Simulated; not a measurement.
# CaOTaSe2Pb, a composed functional: a self-consistent calculation at fixed positions

Program: an electronic-structure code (development build), plane waves with its own PAW datasets. The cell is a stack of two films. It was generated, and needn't be a real material.

## Input

Lengths are in Å, energies in eV and positions fractional. Keys for the starting density, mixing and convergence are left out.

```yaml
crystal:
  lattice:
    - [3.497873, -0.002601, -0.005721]
    - [1.746684, 3.038256, -0.00079]
    - [-0.020537, 0.008584, 12.587702]
  atoms:
    - { symbol: Ca, position: [0.057463, 0.000574, 0.068815] }
    - { symbol: O, position: [0.6892, 0.709073, 0.17111] }
    - { symbol: Ta, position: [0.194727, 0.138438, 0.496374] }
    - { symbol: Se, position: [0.538829, 0.479167, 0.354463] }
    - { symbol: Se, position: [0.502358, 0.493584, 0.649132] }
    - { symbol: Pb, position: [0.519123, 0.51714, 0.874246] }
kpoints:
  mp_grid: { grid: [6, 6, 2], shift: [0.0, 0.5, 0.0] }
magnetization:
  spin_polarized: false
scf:
  occupations: { method: gaussian, width: 0.2294 }
  lower_state_search: "off"
hamiltonian:
  pseudopotentials: { kind: paw }
  xc:
    exchange: { pbe: { weight: 1.0, kappa: 0.996, mu: 0.141 } }
    correlation: lyp
basis:
  ecutwfc: 420
```

## Result

- Free energy: -34783.4530 eV per cell, -5797.2422 eV per atom (its zero depends on the PAW datasets)
- Energy extrapolated to zero smearing: -34783.4056 eV per cell
- Valence electrons: 75
- k-points at the start of the run: 36
- Spin: not polarised

Electrons near each atom are the smooth valence density's integral over a sphere (radii in Å: Ca 1.40, O 0.95, Ta 1.40, Se 1.40, Pb 1.40). The spheres may overlap, only waves up to 11 Å⁻¹ are summed, and the values aren't ionic charges.

| Atom | Electrons |
|---|---|
| Ca 1 | 8.61 |
| O 2 | 5.48 |
| Ta 3 | 10.92 |
| Se 4 | 14.95 |
| Se 5 | 15.03 |
| Pb 6 | 12.05 |

Long-wave Fourier components of the smooth valence density, as its integral over the cell times exp(-iG·r), in electrons:

| h k l | d, Å | Re | Im |
|---|---|---|---|
| 0 0 1 | 12.588 | -10.2 | 0.17 |
| 0 0 2 | 6.294 | 4.95 | 1.24 |
| 0 0 3 | 4.196 | 4.79 | -0.89 |
| 0 0 4 | 3.147 | -23.0 | 0.12 |
| 0 1 0 | 3.040 | -20.5 | -1.69 |
| 1 0 0 | 3.034 | -23.1 | -0.27 |
| 1 1 0 | 3.030 | 27.5 | -13.1 |
| 0 1 1 | 2.955 | 10.5 | 1.77 |
| 0 1 -1 | 2.954 | 5.83 | 15.4 |
| 1 0 -1 | 2.952 | 5.44 | 11.5 |
| 1 1 -1 | 2.947 | 1.60 | -4.54 |
| 1 0 1 | 2.947 | 13.4 | -1.20 |
| 1 1 1 | 2.944 | -4.96 | 8.11 |
| 0 1 2 | 2.739 | 17.1 | -15.7 |

This state isn't known to be the ground state.
